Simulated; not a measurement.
# Sb4As2S4, a composed functional: a self-consistent calculation at fixed positions

Program: an electronic-structure code (development build), plane waves with its own PAW datasets. The cell matches entry 9001702 of the Crystallography Open Database, at 0.964 times its volume per atom.

## Input

Lengths are in Å, energies in eV and positions fractional. Keys for the starting density, mixing and convergence are left out.

```yaml
crystal:
  lattice:
    - [5.30973044, 1.95546259, 0.0]
    - [5.30973044, -1.95546259, 0.0]
    - [5.26314311, 0.0, -11.15946293]
  atoms:
    - { symbol: Sb, position: [0.9548, 0.9548, 0.8245] }
    - { symbol: Sb, position: [0.0452, 0.0452, 0.1755] }
    - { symbol: Sb, position: [0.8119, 0.8119, 0.6021] }
    - { symbol: Sb, position: [0.1881, 0.1881, 0.3979] }
    - { symbol: As, position: [0.3942, 0.3942, 0.9844] }
    - { symbol: As, position: [0.6058, 0.6058, 0.0156] }
    - { symbol: S, position: [0.2114, 0.2114, 0.7624] }
    - { symbol: S, position: [0.7886, 0.7886, 0.2376] }
    - { symbol: S, position: [0.5937, 0.5937, 0.5916] }
    - { symbol: S, position: [0.4063, 0.4063, 0.4084] }
kpoints:
  mp_grid: { grid: [5, 5, 2], shift: [0.0, 0.0, 0.0] }
magnetization:
  spin_polarized: false
scf:
  occupations: { method: fermi_dirac }
  lower_state_search: "off"
hamiltonian:
  pseudopotentials: { kind: paw }
  xc: { exchange: r2scan, correlation: pbe }
basis:
  ecutwfc: 500
```

## Result

- Free energy: -39348.3433 eV per cell, -3934.8343 eV per atom (its zero depends on the PAW datasets)
- Energy extrapolated to zero smearing: -39348.3424 eV per cell
- Valence electrons: 114
- k-points at the start of the run: 18
- Spin: not polarised

Electrons near each atom are the smooth valence density's integral over a sphere (radii in Å: Sb 1.40, As 1.40, S 1.32). The spheres may overlap, only waves up to 11 Å⁻¹ are summed, and the values aren't ionic charges.

| Atom | Electrons |
|---|---|
| Sb 1 | 13.02 |
| Sb 2 | 13.02 |
| Sb 3 | 12.93 |
| Sb 4 | 12.93 |
| As 5 | 14.08 |
| As 6 | 14.08 |
| S 7 | 5.36 |
| S 8 | 5.36 |
| S 9 | 5.38 |
| S 10 | 5.38 |

Long-wave Fourier components of the smooth valence density, as its integral over the cell times exp(-iG·r), in electrons:

| h k l | d, Å | Re | Im |
|---|---|---|---|
| 0 0 1 | 11.159 | 10.2 | 0.00 |
| 0 0 2 | 5.580 | 12.5 | 0.00 |
| 1 1 1 | 5.310 | 10.1 | 0.00 |
| 1 1 0 | 4.802 | 4.83 | 0.00 |
| 1 1 2 | 4.787 | -7.60 | 0.00 |
| 1 1 -1 | 3.854 | 36.4 | 0.00 |
| 1 1 3 | 3.838 | -30.1 | 0.00 |
| 0 0 3 | 3.720 | 7.98 | 0.00 |
| 0 1 0 | 3.622 | 5.46 | 0.00 |
| 1 0 0 | 3.622 | 5.46 | 0.00 |
| 0 1 1 | 3.620 | -20.4 | 0.00 |
| 1 0 1 | 3.620 | -20.4 | 0.00 |
| 0 1 -1 | 3.293 | -0.06 | 0.00 |
| 1 0 -1 | 3.293 | -0.06 | 0.00 |

This state isn't known to be the ground state.
